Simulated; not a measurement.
# F3Bi, a composed functional: a self-consistent calculation at fixed positions

Program: an electronic-structure code (development build), plane waves with its own PAW datasets. The cell matches entry 1534377 of the Crystallography Open Database, at 0.986 times its volume per atom.

## Input

Lengths are in Å, energies in eV and positions fractional. Keys for the starting density, mixing and convergence are left out.

```yaml
crystal:
  lattice:
    - [0.0, 2.91641057, 2.91641057]
    - [2.91641057, 0.0, 2.91641057]
    - [2.91641057, 2.91641057, 0.0]
  atoms:
    - { symbol: F, position: [0.25, 0.25, 0.25] }
    - { symbol: F, position: [0.75, 0.75, 0.75] }
    - { symbol: Bi, position: [0.0, 0.0, 0.0] }
    - { symbol: F, position: [0.5, 0.5, 0.5] }
kpoints:
  mp_grid: { grid: [5, 5, 5], shift: [0.0, 0.0, 0.0] }
magnetization:
  spin_polarized: false
scf:
  occupations: { method: fermi_dirac, width: 0.086 }
  lower_state_search: "off"
hamiltonian:
  pseudopotentials: { kind: paw }
  xc: { exchange: r2scan, correlation: pbe }
basis:
  ecutwfc: 500
```

## Result

- Free energy: -14839.3261 eV per cell, -3709.8315 eV per atom (its zero depends on the PAW datasets)
- Energy extrapolated to zero smearing: -14839.3261 eV per cell
- Valence electrons: 36
- k-points at the start of the run: 10
- Spin: not polarised

Electrons near each atom are the smooth valence density's integral over a sphere (radii in Å: F 0.96, Bi 1.40). The spheres may overlap, only waves up to 11 Å⁻¹ are summed, and the values aren't ionic charges.

| Atom | Electrons |
|---|---|
| F 1 | 6.73 |
| F 2 | 6.73 |
| Bi 3 | 12.20 |
| F 4 | 6.72 |

Long-wave Fourier components of the smooth valence density, as its integral over the cell times exp(-iG·r), in electrons:

| h k l | d, Å | Re | Im |
|---|---|---|---|
| 0 1 0 | 3.368 | 2.72 | 0.00 |
| 1 0 0 | 3.368 | 2.72 | 0.00 |
| 0 0 1 | 3.368 | 2.72 | 0.00 |
| 1 1 1 | 3.368 | 2.72 | 0.00 |
| 0 1 1 | 2.916 | 2.18 | 0.00 |
| 1 0 1 | 2.916 | 2.18 | 0.00 |
| 1 1 0 | 2.916 | 2.18 | 0.00 |
| 1 -1 0 | 2.062 | 17.2 | 0.00 |
| 0 1 -1 | 2.062 | 17.2 | 0.00 |
| 1 0 -1 | 2.062 | 17.2 | 0.00 |
| 1 2 1 | 2.062 | 17.2 | 0.00 |
| 2 1 1 | 2.062 | 17.2 | 0.00 |
| 1 1 2 | 2.062 | 17.2 | 0.00 |
| 1 -1 1 | 1.759 | 0.11 | 0.00 |

This state isn't known to be the ground state.
